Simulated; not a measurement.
# NaO3Fe2, PBEsol +U with spin-orbit coupling: a self-consistent calculation at fixed positions

Program: an electronic-structure code (development build), plane waves with its own PAW datasets. The cell is strained, with displaced atoms. It was generated, and needn't be a real material.

## Input

Lengths are in Å, energies in eV and positions fractional. Keys for the starting density, mixing and convergence are left out.

```yaml
crystal:
  lattice:
    - [2.997389, -0.056503, 0.004457]
    - [-1.547628, 2.802664, 0.047052]
    - [0.011376, 0.145257, 7.810105]
  atoms:
    - { symbol: Na, position: [0.017851, 0.949635, 0.502116] }
    - { symbol: O, position: [0.393196, 0.612477, 0.669166] }
    - { symbol: O, position: [0.595755, 0.249734, 0.343183] }
    - { symbol: O, position: [0.013621, 0.964846, 0.011419] }
    - { symbol: Fe, position: [0.362575, 0.681999, 0.167239], spin: 4, spin_axis: [0.00146, 0.0186, 0.99983] }
    - { symbol: Fe, position: [0.654728, 0.307619, 0.842898], spin: 4, spin_axis: [0.00146, 0.0186, 0.99983] }
kpoints:
  mp_grid: { grid: [7, 6, 3], shift: [0.5, 0.0, 0.5] }
magnetization:
  noncollinear: true
  spin_orbit: true
scf:
  occupations: { method: methfessel_paxton, width: 0.0689 }
hamiltonian:
  pseudopotentials: { kind: paw_fr }
  xc: pbesol
  hubbard:
    projectors: all-electron-ortho-atomic
    sites: [{ species: Fe, l: d, u_eff: 1.71 }]
basis:
  ecutwfc: 420
```

## Result

- Free energy: -12052.7818 eV per cell, -2008.7970 eV per atom (its zero depends on the PAW datasets)
- Energy extrapolated to zero smearing: -12052.7820 eV per cell
- Valence electrons: 59
- k-points at the start of the run: 126
- Spin: spinor wavefunctions
- Total spin moment of the cell: about (4.1, -7.0, 1.4) μB

Electrons near each atom are the smooth valence density's integral over a sphere (radii in Å: Na 1.40, O 0.95, Fe 1.40). The spheres may overlap, only waves up to 11 Å⁻¹ are summed, and the values aren't ionic charges. The spin moments are the program's own, under a smooth weight round each atom that overlaps its neighbours', so an atom can show some of a neighbour's spin and they needn't add up to the total.

| Atom | Electrons | Spin moment (x, y, z), μB |
|---|---|---|
| Na 1 | 9.06 | 0.03, -0.06, 0.01 |
| O 2 | 5.56 | 0.37, -0.42, -0.10 |
| O 3 | 5.57 | 0.14, -0.45, 0.26 |
| O 4 | 5.65 | 0.30, -0.56, 0.14 |
| Fe 5 | 15.27 | 0.95, -3.06, 1.78 |
| Fe 6 | 15.23 | 2.37, -2.69, -0.66 |

Eigenvalues of the Hubbard occupation matrices (spin and orbital together):

- Fe 5 3d: 0.12 0.16 0.21 0.25 0.43 0.99 0.99 1.00 1.00 1.00
- Fe 6 3d: 0.14 0.17 0.18 0.25 0.46 0.99 0.99 1.00 1.00 1.00

Long-wave Fourier components of the smooth valence density, as its integral over the cell times exp(-iG·r), in electrons:

| h k l | d, Å | Re | Im |
|---|---|---|---|
| 0 0 1 | 7.806 | 6.86 | -0.57 |
| 0 0 2 | 3.903 | -3.76 | 0.19 |
| 0 1 0 | 2.772 | -1.20 | 1.18 |
| 1 -1 0 | 2.677 | -2.29 | -2.34 |
| 0 1 1 | 2.642 | 5.94 | -3.01 |
| 0 0 3 | 2.602 | -14.8 | 0.42 |
| 1 0 0 | 2.596 | -8.75 | -0.58 |
| 0 1 -1 | 2.582 | -15.3 | 1.46 |
| 1 -1 -1 | 2.543 | -15.2 | 0.07 |
| 1 -1 1 | 2.521 | 2.40 | 2.47 |
| 1 0 1 | 2.479 | -15.0 | 1.84 |
| 1 0 -1 | 2.449 | 4.10 | 0.33 |
| 0 1 2 | 2.300 | 34.7 | 3.83 |
| 1 -1 -2 | 2.222 | -6.48 | -0.91 |

This state isn't known to be the ground state.
